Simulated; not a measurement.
# Au2Cl6Cs2, r2SCAN: a self-consistent calculation at fixed positions

Program: an electronic-structure code (development build), plane waves with its own PAW datasets. The cell is a known structure type with other elements put in, at an estimated volume. It was generated, and needn't be a real material.

## Input

Lengths are in Å, energies in eV and positions fractional. Keys for the starting density, mixing and convergence are left out.

```yaml
crystal:
  lattice:
    - [0.0, 7.494528, 0.0]
    - [7.494528, 0.0, 0.0]
    - [3.747264, 3.747264, -5.46109]
  atoms:
    - { symbol: Au, position: [0.0, 0.0, 0.0] }
    - { symbol: Au, position: [0.5, 0.5, 0.0] }
    - { symbol: Cl, position: [0.222, 0.222, 0.0] }
    - { symbol: Cl, position: [0.222, 0.778, 0.0] }
    - { symbol: Cl, position: [0.778, 0.778, 0.0] }
    - { symbol: Cl, position: [0.778, 0.222, 0.0] }
    - { symbol: Cl, position: [0.7122, 0.7122, 0.5756] }
    - { symbol: Cl, position: [0.2878, 0.2878, 0.4244] }
    - { symbol: Cs, position: [0.75, 0.25, 0.5] }
    - { symbol: Cs, position: [0.25, 0.75, 0.5] }
kpoints:
  mp_grid: { grid: [3, 3, 4], shift: [0.0, 0.0, 0.5] }
magnetization:
  spin_polarized: false
scf:
  occupations: { method: fermi_dirac }
  lower_state_search: "off"
hamiltonian:
  pseudopotentials: { kind: paw }
  xc: r2scan
basis:
  ecutwfc: 500
```

## Result

- Free energy: -44212.6911 eV per cell, -4421.2691 eV per atom (its zero depends on the PAW datasets)
- Energy extrapolated to zero smearing: -44212.6888 eV per cell
- Valence electrons: 98
- k-points at the start of the run: 12
- Spin: not polarised

Electrons near each atom are the smooth valence density's integral over a sphere (radii in Å: Au 1.40, Cl 1.28, Cs 1.40). The spheres may overlap, only waves up to 11 Å⁻¹ are summed, and the values aren't ionic charges.

| Atom | Electrons |
|---|---|
| Au 1 | 17.90 |
| Au 2 | 17.82 |
| Cl 3 | 6.22 |
| Cl 4 | 6.22 |
| Cl 5 | 6.22 |
| Cl 6 | 6.22 |
| Cl 7 | 6.26 |
| Cl 8 | 6.26 |
| Cs 9 | 6.67 |
| Cs 10 | 6.67 |

Long-wave Fourier components of the smooth valence density, as its integral over the cell times exp(-iG·r), in electrons:

| h k l | d, Å | Re | Im |
|---|---|---|---|
| 0 1 0 | 6.180 | 1.27 | 0.00 |
| 0 1 1 | 6.180 | 1.27 | 0.00 |
| 1 0 0 | 6.180 | 1.27 | 0.00 |
| 1 0 1 | 6.180 | 1.27 | 0.00 |
| 0 0 1 | 5.461 | 32.5 | 0.00 |
| 1 1 1 | 5.299 | 31.9 | 0.00 |
| 1 -1 0 | 5.299 | 31.9 | 0.00 |
| 1 1 0 | 3.803 | 28.6 | 0.00 |
| 1 1 2 | 3.803 | 28.6 | 0.00 |
| 1 -1 1 | 3.803 | 28.6 | 0.00 |
| 1 -1 -1 | 3.803 | 28.6 | 0.00 |
| 0 2 1 | 3.747 | 28.0 | 0.00 |
| 2 0 1 | 3.747 | 28.0 | 0.00 |
| 0 1 2 | 3.275 | 7.78 | 0.00 |

This state isn't known to be the ground state.
